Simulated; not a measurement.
# FeSnCu2S4, r2SCAN: a self-consistent calculation at fixed positions

Program: an electronic-structure code (development build), plane waves with its own PAW datasets. The cell matches entry 1011151 of the Crystallography Open Database, at 0.964 times its volume per atom.

## Input

Lengths are in Å, energies in eV and positions fractional. Keys for the starting density, mixing and convergence are left out.

```yaml
crystal:
  lattice:
    - [-2.69665166, 2.69665166, 5.29699434]
    - [2.69665166, -2.69665166, 5.29699434]
    - [2.69665166, 2.69665166, -5.29699434]
  atoms:
    - { symbol: Fe, position: [0.0, 0.0, 0.0] }
    - { symbol: Sn, position: [0.5, 0.5, 0.0] }
    - { symbol: Cu, position: [0.25, 0.75, 0.5] }
    - { symbol: Cu, position: [0.75, 0.25, 0.5] }
    - { symbol: S, position: [0.377, 0.377, 0.49] }
    - { symbol: S, position: [0.623, 0.113, 0.0] }
    - { symbol: S, position: [0.887, 0.887, 0.51] }
    - { symbol: S, position: [0.113, 0.623, 0.0] }
kpoints:
  mp_grid: { grid: [4, 4, 5], shift: [0.0, 0.0, 0.0] }
magnetization:
  spin_polarized: false
scf:
  occupations: { method: fermi_dirac }
hamiltonian:
  pseudopotentials: { kind: paw }
  xc: r2scan
basis:
  ecutwfc: 500
```

## Result

- Free energy: -27411.8186 eV per cell, -3426.4773 eV per atom (its zero depends on the PAW datasets)
- Energy extrapolated to zero smearing: -27411.6943 eV per cell
- Valence electrons: 92
- k-points at the start of the run: 27
- Spin: not polarised

Electrons near each atom are the smooth valence density's integral over a sphere (radii in Å: Fe 1.40, Sn 1.40, Cu 1.40, S 1.32). The spheres may overlap, only waves up to 11 Å⁻¹ are summed, and the values aren't ionic charges.

| Atom | Electrons |
|---|---|
| Fe 1 | 15.63 |
| Sn 2 | 12.46 |
| Cu 3 | 18.82 |
| Cu 4 | 18.82 |
| S 5 | 5.50 |
| S 6 | 5.50 |
| S 7 | 5.50 |
| S 8 | 5.50 |

Long-wave Fourier components of the smooth valence density, as its integral over the cell times exp(-iG·r), in electrons:

| h k l | d, Å | Re | Im |
|---|---|---|---|
| 1 1 -1 | 5.297 | -10.7 | 0.00 |
| 0 1 0 | 4.806 | 3.35 | 0.00 |
| 0 1 -1 | 4.806 | 3.35 | 0.00 |
| 1 0 0 | 4.806 | 3.35 | 0.00 |
| 1 0 -1 | 4.806 | 3.35 | 0.00 |
| 0 0 1 | 3.814 | -9.56 | 0.00 |
| 1 -1 0 | 3.814 | -9.56 | 0.00 |
| 0 2 -1 | 3.095 | 49.4 | -11.0 |
| 1 1 0 | 3.095 | 49.4 | 11.0 |
| 1 1 -2 | 3.095 | 49.4 | 11.0 |
| 2 0 -1 | 3.095 | 49.4 | -11.0 |
| 1 2 -2 | 2.954 | 3.13 | 0.00 |
| 1 2 -1 | 2.954 | 3.13 | 0.00 |
| 2 1 -2 | 2.954 | 3.13 | 0.00 |

This state isn't known to be the ground state.
